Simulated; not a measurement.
# Zr2Ru4, PBE with spin-orbit coupling: a self-consistent calculation at fixed positions

Program: an electronic-structure code (development build), plane waves with its own PAW datasets. The cell is a known structure type with other elements put in, then strained and with its atoms displaced. It was generated, and needn't be a real material.

## Input

Lengths are in Å, energies in eV and positions fractional. Keys for the starting density, mixing and convergence are left out.

```yaml
crystal:
  lattice:
    - [0.015038, 3.598581, 3.672872]
    - [3.742553, -0.050084, 3.737994]
    - [3.613661, 3.534811, 0.078808]
  atoms:
    - { symbol: Zr, position: [0.989036, 0.008727, 0.000997] }
    - { symbol: Zr, position: [0.251946, 0.232231, 0.254241] }
    - { symbol: Ru, position: [0.61226, 0.653986, 0.620481] }
    - { symbol: Ru, position: [0.119235, 0.622781, 0.627013] }
    - { symbol: Ru, position: [0.616876, 0.619928, 0.13531] }
    - { symbol: Ru, position: [0.640706, 0.106838, 0.629001] }
kpoints:
  mp_grid: { grid: [4, 4, 5], shift: [0.5, 0.0, 0.0] }
magnetization:
  noncollinear: true
  spin_orbit: true
scf:
  occupations: { method: cold, width: 0.2921 }
hamiltonian:
  pseudopotentials: { kind: paw_fr }
  xc: pbe
basis:
  ecutwfc: 420
```

## Result

- Free energy: -31892.2343 eV per cell, -5315.3724 eV per atom (its zero depends on the PAW datasets)
- Energy extrapolated to zero smearing: -31892.2351 eV per cell
- Valence electrons: 88
- k-points at the start of the run: 40
- Spin: spinor wavefunctions, with every site's spin moment under 0.01 μB

Electrons near each atom are the smooth valence density's integral over a sphere (radii in Å: Zr 1.40, Ru 1.40). The spheres may overlap, only waves up to 11 Å⁻¹ are summed, and the values aren't ionic charges.

| Atom | Electrons |
|---|---|
| Zr 1 | 10.09 |
| Zr 2 | 10.08 |
| Ru 3 | 15.50 |
| Ru 4 | 15.49 |
| Ru 5 | 15.51 |
| Ru 6 | 15.49 |

Long-wave Fourier components of the smooth valence density, as its integral over the cell times exp(-iG·r), in electrons:

| h k l | d, Å | Re | Im |
|---|---|---|---|
| 0 1 0 | 4.298 | -6.05 | 10.9 |
| 1 1 1 | 4.220 | -8.75 | -10.2 |
| 1 0 0 | 4.200 | -9.18 | 9.69 |
| 0 0 1 | 4.101 | -9.80 | 8.60 |
| 0 1 1 | 3.667 | -2.35 | -0.98 |
| 1 1 0 | 3.664 | -0.93 | -0.52 |
| 1 0 1 | 3.590 | -0.29 | 0.84 |
| 1 2 1 | 2.644 | 10.2 | 2.84 |
| 1 -1 0 | 2.607 | 9.56 | 3.94 |
| 2 1 1 | 2.570 | 9.46 | -0.32 |
| 0 1 -1 | 2.558 | 9.35 | -3.02 |
| 1 0 -1 | 2.542 | 9.40 | -1.10 |
| 1 1 2 | 2.526 | 9.29 | 0.90 |
| 0 2 1 | 2.250 | 13.1 | 12.3 |

This state isn't known to be the ground state.
